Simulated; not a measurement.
# Tl2Pr6, r2SCAN: a self-consistent calculation at fixed positions

Program: an electronic-structure code (development build), plane waves with its own PAW datasets. The cell is strained, with displaced atoms. It was generated, and needn't be a real material.

## Input

Lengths are in Å, energies in eV and positions fractional. Keys for the starting density, mixing and convergence are left out.

```yaml
crystal:
  lattice:
    - [5.157353, 0.145514, -5.170219]
    - [0.027627, 4.913672, -0.117887]
    - [5.060544, -0.09026, 5.07341]
  atoms:
    - { symbol: Tl, position: [0.012717, 0.996654, 0.991183] }
    - { symbol: Tl, position: [0.501784, 0.045425, 0.495928] }
    - { symbol: Pr, position: [0.26164, 0.506999, 0.748472] }
    - { symbol: Pr, position: [0.746959, 0.460344, 0.240312] }
    - { symbol: Pr, position: [0.957695, 0.961374, 0.516382] }
    - { symbol: Pr, position: [0.482892, 0.962265, 0.969927] }
    - { symbol: Pr, position: [0.276243, 0.530322, 0.2543] }
    - { symbol: Pr, position: [0.732873, 0.48499, 0.75908] }
kpoints:
  mp_grid: { grid: [3, 4, 3], shift: [0.0, 0.0, 0.0] }
magnetization:
  spin_polarized: false
scf:
  occupations: { method: gaussian, width: 0.2859 }
  lower_state_search: standard
hamiltonian:
  pseudopotentials: { kind: paw }
  xc: r2scan
basis:
  ecutwfc: 500
```

## Result

- Free energy: -64603.2708 eV per cell, -8075.4089 eV per atom (its zero depends on the PAW datasets)
- Energy extrapolated to zero smearing: -64602.3259 eV per cell
- Valence electrons: 104
- k-points at the start of the run: 19
- Spin: not polarised

Electrons near each atom are the smooth valence density's integral over a sphere (radii in Å: Tl 1.40, Pr 1.40). The spheres may overlap, only waves up to 11 Å⁻¹ are summed, and the values aren't ionic charges.

| Atom | Electrons |
|---|---|
| Tl 1 | 11.36 |
| Tl 2 | 11.41 |
| Pr 3 | 10.46 |
| Pr 4 | 10.43 |
| Pr 5 | 10.44 |
| Pr 6 | 10.50 |
| Pr 7 | 10.42 |
| Pr 8 | 10.48 |

Long-wave Fourier components of the smooth valence density, as its integral over the cell times exp(-iG·r), in electrons:

| h k l | d, Å | Re | Im |
|---|---|---|---|
| 1 0 0 | 7.298 | -4.41 | 1.05 |
| 0 0 1 | 7.164 | 0.77 | 3.58 |
| 1 0 -1 | 5.117 | 2.25 | -2.99 |
| 1 0 1 | 5.108 | 2.52 | -2.94 |
| 0 1 0 | 4.910 | 1.50 | 0.75 |
| 1 1 0 | 4.153 | 7.39 | 3.22 |
| 0 1 -1 | 4.099 | 0.35 | 0.38 |
| 0 1 1 | 4.002 | -1.04 | 4.59 |
| 1 -1 0 | 3.999 | -1.29 | -1.95 |
| 2 0 0 | 3.649 | 2.16 | 5.11 |
| 1 1 -1 | 3.628 | 4.07 | -7.70 |
| 0 0 2 | 3.582 | 2.24 | 2.69 |
| 1 1 1 | 3.558 | 3.90 | -11.4 |
| 1 -1 1 | 3.521 | 2.58 | 3.15 |

This state isn't known to be the ground state.
